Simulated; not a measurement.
# CeP, r2SCAN with spin-orbit coupling: a self-consistent calculation at fixed positions

Program: an electronic-structure code (development build), plane waves with its own PAW datasets. The cell is a known structure type with other elements put in, then strained and with its atoms displaced. It was generated, and needn't be a real material.

## Input

Lengths are in Å, energies in eV and positions fractional. Keys for the starting density, mixing and convergence are left out.

```yaml
crystal:
  lattice:
    - [0.036651, 3.012516, 2.938087]
    - [2.941317, -0.01566, 2.990398]
    - [2.806084, 2.929594, 0.119573]
  atoms:
    - { symbol: Ce, position: [0.990324, 0.932901, 0.059524], spin: 1, spin_axis: [0.69142, 0.72185, 0.02946] }
    - { symbol: P, position: [0.575327, 0.455001, 0.461646] }
kpoints:
  mp_grid: { grid: [5, 5, 6], shift: [0.5, 0.0, 0.5] }
magnetization:
  noncollinear: true
  spin_orbit: true
scf:
  occupations: { method: fermi_dirac }
hamiltonian:
  pseudopotentials: { kind: paw_fr }
  xc: r2scan
basis:
  ecutwfc: 500
```

## Result

- Free energy: -7337.0913 eV per cell, -3668.5457 eV per atom (its zero depends on the PAW datasets)
- Energy extrapolated to zero smearing: -7337.0568 eV per cell
- Valence electrons: 17
- k-points at the start of the run: 150
- Spin: spinor wavefunctions
- Total spin moment of the cell: about (0.6, 0.6, 0.0) μB

Electrons near each atom are the smooth valence density's integral over a sphere (radii in Å: Ce 1.40, P 1.39). The spheres may overlap, only waves up to 11 Å⁻¹ are summed, and the values aren't ionic charges. The spin moments are the program's own, under a smooth weight round each atom that overlaps its neighbours', so an atom can show some of a neighbour's spin and they needn't add up to the total.

| Atom | Electrons | Spin moment (x, y, z), μB |
|---|---|---|
| Ce 1 | 9.37 | 0.52, 0.54, 0.02 |
| P 2 | 4.73 | -0.01, -0.01, 0.00 |

Long-wave Fourier components of the smooth valence density, as the integral over the cell of the density times exp(-iG·r), in electrons:

| h k l | d, Å | Re | Im |
|---|---|---|---|
| 0 1 0 | 3.442 | 2.78 | 1.62 |
| 1 1 1 | 3.416 | 3.12 | 0.49 |
| 1 0 0 | 3.354 | 3.34 | 1.43 |
| 0 0 1 | 3.231 | 2.68 | -2.45 |
| 1 0 1 | 2.977 | 6.11 | -1.82 |
| 1 1 0 | 2.900 | 5.48 | 1.62 |
| 0 1 1 | 2.850 | 5.56 | 1.05 |
| 2 1 1 | 2.103 | 2.25 | 0.12 |
| 1 2 1 | 2.097 | 1.96 | 1.06 |
| 1 -1 0 | 2.096 | 2.04 | -0.96 |
| 0 1 -1 | 2.052 | 1.56 | 1.23 |
| 1 1 2 | 2.024 | 1.87 | -0.32 |
| 1 0 -1 | 1.974 | 1.47 | 0.44 |
| 2 0 1 | 1.803 | 0.84 | -0.17 |

This state isn't known to be the ground state. An open f shell has many self-consistent states, and a run often ends in a higher one.
